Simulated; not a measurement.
# S4Rh2Ni, a composed functional: a self-consistent calculation at fixed positions

Program: an electronic-structure code (development build), plane waves with its own PAW datasets. The cell is a known structure type with other elements put in, then strained and with its atoms displaced. It was generated, and needn't be a real material.

## Input

Lengths are in Å, energies in eV and positions fractional. Keys for the starting density, mixing and convergence are left out.

```yaml
crystal:
  lattice:
    - [0.039418, 3.436515, -0.053807]
    - [5.74603, -1.651727, -0.004153]
    - [2.821399, 0.113749, -4.996746]
  atoms:
    - { symbol: S, position: [0.073909, 0.207794, 0.577139] }
    - { symbol: S, position: [0.877164, 0.84452, 0.431176] }
    - { symbol: S, position: [0.597343, 0.248815, 0.057951] }
    - { symbol: S, position: [0.308598, 0.728056, 0.047548] }
    - { symbol: Rh, position: [0.642074, 0.446956, 0.26881] }
    - { symbol: Rh, position: [0.28716, 0.519961, 0.676567] }
    - { symbol: Ni, position: [0.970623, 0.050767, 0.976345] }
kpoints:
  mp_grid: { grid: [6, 4, 4], shift: [0.0, 0.0, 0.0] }
magnetization:
  spin_polarized: false
scf:
  occupations: { method: fermi_dirac }
  lower_state_search: "off"
hamiltonian:
  pseudopotentials: { kind: paw }
  xc: { exchange: r2scan, correlation: pbesol }
basis:
  ecutwfc: 500
```

## Result

- Free energy: -22330.3052 eV per cell, -3190.0436 eV per atom (its zero depends on the PAW datasets)
- Energy extrapolated to zero smearing: -22330.2355 eV per cell
- Valence electrons: 76
- k-points at the start of the run: 52
- Spin: not polarised

Electrons near each atom are the smooth valence density's integral over a sphere (radii in Å: S 1.32, Rh 1.40, Ni 1.38). The spheres may overlap, only waves up to 11 Å⁻¹ are summed, and the values aren't ionic charges.

| Atom | Electrons |
|---|---|
| S 1 | 6.02 |
| S 2 | 5.49 |
| S 3 | 5.92 |
| S 4 | 5.67 |
| Rh 5 | 17.02 |
| Rh 6 | 16.58 |
| Ni 7 | 18.59 |

Long-wave Fourier components of the smooth valence density, as its integral over the cell times exp(-iG·r), in electrons:

| h k l | d, Å | Re | Im |
|---|---|---|---|
| 0 1 0 | 5.005 | -9.13 | -8.48 |
| 0 0 1 | 4.980 | 8.33 | -1.61 |
| 0 1 1 | 4.973 | 16.9 | -2.06 |
| 1 0 0 | 3.253 | 5.26 | -0.05 |
| 1 -1 0 | 3.244 | 17.9 | 8.04 |
| 1 0 1 | 2.999 | 26.8 | 12.4 |
| 1 -1 -1 | 2.897 | 25.0 | 0.90 |
| 0 1 -1 | 2.886 | 18.3 | -6.23 |
| 0 2 1 | 2.882 | 14.5 | -5.68 |
| 0 1 2 | 2.868 | 28.0 | 8.96 |
| 1 1 1 | 2.576 | 3.12 | -8.07 |
| 1 -1 1 | 2.569 | -14.2 | 1.62 |
| 1 0 -1 | 2.512 | -6.20 | -2.24 |
| 0 2 0 | 2.503 | 20.0 | -3.73 |

This state isn't known to be the ground state.
